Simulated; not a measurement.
# Au2Cl6Cs2, LDA: a self-consistent calculation at fixed positions

Program: an electronic-structure code (development build), plane waves with its own PAW datasets. The cell is a known structure type with other elements put in, at an estimated volume. It was generated, and needn't be a real material.

## Input

Lengths are in Å, energies in eV and positions fractional. Keys for the starting density, mixing and convergence are left out.

```yaml
crystal:
  lattice:
    - [0.0, 7.575581, 0.0]
    - [7.575581, 0.0, 0.0]
    - [3.78779, 3.78779, -5.520151]
  atoms:
    - { symbol: Au, position: [0.0, 0.0, 0.0] }
    - { symbol: Au, position: [0.5, 0.5, 0.0] }
    - { symbol: Cl, position: [0.222, 0.222, 0.0] }
    - { symbol: Cl, position: [0.222, 0.778, 0.0] }
    - { symbol: Cl, position: [0.778, 0.778, 0.0] }
    - { symbol: Cl, position: [0.778, 0.222, 0.0] }
    - { symbol: Cl, position: [0.7122, 0.7122, 0.5756] }
    - { symbol: Cl, position: [0.2878, 0.2878, 0.4244] }
    - { symbol: Cs, position: [0.75, 0.25, 0.5] }
    - { symbol: Cs, position: [0.25, 0.75, 0.5] }
kpoints:
  mp_grid: { grid: [3, 3, 3], shift: [0.0, 0.0, 0.5] }
magnetization:
  spin_polarized: false
scf:
  occupations: { method: fermi_dirac }
  lower_state_search: "off"
hamiltonian:
  pseudopotentials: { kind: paw }
  xc: lda
basis:
  ecutwfc: 420
```

## Result

- Free energy: -43014.1770 eV per cell, -4301.4177 eV per atom (its zero depends on the PAW datasets)
- Energy extrapolated to zero smearing: -43014.1736 eV per cell
- Valence electrons: 98
- k-points at the start of the run: 6
- Spin: not polarised

Electrons near each atom are the smooth valence density's integral over a sphere (radii in Å: Au 1.40, Cl 1.28, Cs 1.40). The spheres may overlap, only waves up to 11 Å⁻¹ are summed, and the values aren't ionic charges.

| Atom | Electrons |
|---|---|
| Au 1 | 17.85 |
| Au 2 | 17.76 |
| Cl 3 | 6.15 |
| Cl 4 | 6.15 |
| Cl 5 | 6.15 |
| Cl 6 | 6.15 |
| Cl 7 | 6.18 |
| Cl 8 | 6.18 |
| Cs 9 | 6.65 |
| Cs 10 | 6.65 |

Long-wave Fourier components of the smooth valence density, as its integral over the cell times exp(-iG·r), in electrons:

| h k l | d, Å | Re | Im |
|---|---|---|---|
| 0 1 0 | 6.247 | 1.29 | 0.00 |
| 0 1 1 | 6.247 | 1.29 | 0.00 |
| 1 0 0 | 6.247 | 1.29 | 0.00 |
| 1 0 1 | 6.247 | 1.29 | 0.00 |
| 0 0 1 | 5.520 | 32.6 | 0.00 |
| 1 1 1 | 5.357 | 31.9 | 0.00 |
| 1 -1 0 | 5.357 | 31.9 | 0.00 |
| 1 1 2 | 3.844 | 28.9 | 0.00 |
| 1 1 0 | 3.844 | 28.9 | 0.00 |
| 1 -1 1 | 3.844 | 28.9 | 0.00 |
| 1 -1 -1 | 3.844 | 28.9 | 0.00 |
| 0 2 1 | 3.788 | 28.2 | 0.00 |
| 2 0 1 | 3.788 | 28.2 | 0.00 |
| 0 1 2 | 3.310 | 7.85 | 0.00 |

This state isn't known to be the ground state.
